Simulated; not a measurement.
# Zr2, r2SCAN: a self-consistent calculation at fixed positions

Program: an electronic-structure code (development build), plane waves with its own PAW datasets. The cell matches entry 9008523 of the Crystallography Open Database, at 1.006 times its volume per atom.

## Input

Lengths are in Å, energies in eV and positions fractional. Keys for the starting density, mixing and convergence are left out.

```yaml
crystal:
  lattice:
    - [1.619264, 2.804644, 0.0]
    - [-1.619264, 2.804644, 0.0]
    - [0.0, 0.0, 5.157397]
  atoms:
    - { symbol: Zr, position: [0.33333, 0.33334, 0.25] }
    - { symbol: Zr, position: [0.66666, 0.66667, 0.75] }
kpoints:
  mp_grid: { grid: [6, 6, 4], shift: [0.0, 0.0, 0.0] }
magnetization:
  spin_polarized: false
scf:
  occupations: { method: fermi_dirac }
  lower_state_search: "off"
hamiltonian:
  pseudopotentials: { kind: paw }
  xc: r2scan
basis:
  ecutwfc: 500
```

## Result

- Free energy: -8390.0674 eV per cell, -4195.0337 eV per atom (its zero depends on the PAW datasets)
- Energy extrapolated to zero smearing: -8390.0319 eV per cell
- Valence electrons: 24
- k-points at the start of the run: 21
- Spin: not polarised

Electrons near each atom are the smooth valence density's integral over a sphere (radii in Å: Zr 1.40). The spheres may overlap, only waves up to 11 Å⁻¹ are summed, and the values aren't ionic charges.

| Atom | Electrons |
|---|---|
| Zr 1 | 10.01 |
| Zr 2 | 10.01 |

Long-wave Fourier components of the smooth valence density, as its integral over the cell times exp(-iG·r), in electrons:

| h k l | d, Å | Re | Im |
|---|---|---|---|
| 1 1 0 | 2.805 | -5.43 | 0.00 |
| 0 1 0 | 2.805 | -5.43 | 0.00 |
| 1 0 0 | 2.805 | -5.43 | 0.00 |
| 0 0 2 | 2.579 | -9.63 | 0.00 |
| 1 1 1 | 2.464 | 7.74 | 0.00 |
| 1 1 -1 | 2.464 | -7.74 | 0.00 |
| 0 1 1 | 2.464 | -7.74 | 0.00 |
| 0 1 -1 | 2.464 | 7.74 | 0.00 |
| 1 0 1 | 2.464 | -7.74 | 0.00 |
| 1 0 -1 | 2.464 | 7.74 | 0.00 |
| 1 1 2 | 1.898 | 2.96 | 0.00 |
| 1 1 -2 | 1.898 | 2.96 | 0.00 |
| 0 1 2 | 1.898 | 2.96 | 0.00 |
| 0 1 -2 | 1.898 | 2.96 | 0.00 |

This state isn't known to be the ground state.
